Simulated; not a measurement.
# Mg2Sb2Eu, PBE: a self-consistent calculation at fixed positions

Program: an electronic-structure code (development build), plane waves with its own PAW datasets. The cell is disordered. It was generated, and needn't be a real material.

## Input

Lengths are in Å, energies in eV and positions fractional. Keys for the starting density, mixing and convergence are left out.

```yaml
crystal:
  lattice:
    - [5.696518, -0.854659, 0.318562]
    - [0.025839, 5.328483, -1.206009]
    - [-0.165297, -0.195985, 5.333857]
  atoms:
    - { symbol: Mg, position: [0.765867, 0.868258, 0.125908] }
    - { symbol: Mg, position: [0.54371, 0.538937, 0.62551] }
    - { symbol: Sb, position: [0.267229, 0.805247, 0.077431] }
    - { symbol: Sb, position: [0.939817, 0.431806, 0.267661] }
    - { symbol: Eu, position: [0.079661, 0.101063, 0.672044] }
kpoints:
  mp_grid: { grid: [3, 4, 4], shift: [0.5, 0.0, 0.5] }
magnetization:
  spin_polarized: false
scf:
  occupations: { method: fermi_dirac }
  lower_state_search: "off"
hamiltonian:
  pseudopotentials: { kind: paw }
  xc: pbe
basis:
  ecutwfc: 420
```

## Result

- Free energy: -25577.1799 eV per cell, -5115.4360 eV per atom (its zero depends on the PAW datasets)
- Energy extrapolated to zero smearing: -25576.7026 eV per cell
- Valence electrons: 67
- k-points at the start of the run: 24
- Spin: not polarised

Electrons near each atom are the smooth valence density's integral over a sphere (radii in Å: Mg 1.40, Sb 1.40, Eu 1.40). The spheres may overlap, only waves up to 11 Å⁻¹ are summed, and the values aren't ionic charges.

| Atom | Electrons |
|---|---|
| Mg 1 | 8.91 |
| Mg 2 | 8.76 |
| Sb 3 | 13.12 |
| Sb 4 | 13.12 |
| Eu 5 | 14.70 |

Long-wave Fourier components of the smooth valence density, as its integral over the cell times exp(-iG·r), in electrons:

| h k l | d, Å | Re | Im |
|---|---|---|---|
| 1 0 0 | 5.702 | 15.1 | -3.52 |
| 0 1 0 | 5.221 | 1.38 | 6.82 |
| 0 0 1 | 5.161 | 3.19 | -6.05 |
| 0 1 -1 | 4.253 | -0.26 | 8.49 |
| 1 -1 0 | 4.174 | 4.53 | 4.11 |
| 1 0 -1 | 3.844 | -8.98 | 2.99 |
| 1 0 1 | 3.809 | 6.75 | -9.26 |
| 1 -1 1 | 3.612 | -12.4 | 26.0 |
| 1 1 0 | 3.593 | 8.29 | -19.9 |
| 0 1 1 | 3.277 | 16.6 | 19.7 |
| 1 1 -1 | 3.237 | -7.39 | -6.45 |
| 1 -1 -1 | 2.972 | -13.4 | -21.4 |
| 2 0 0 | 2.851 | 2.06 | -2.40 |
| 1 1 1 | 2.726 | 3.60 | 20.0 |

This state isn't known to be the ground state.
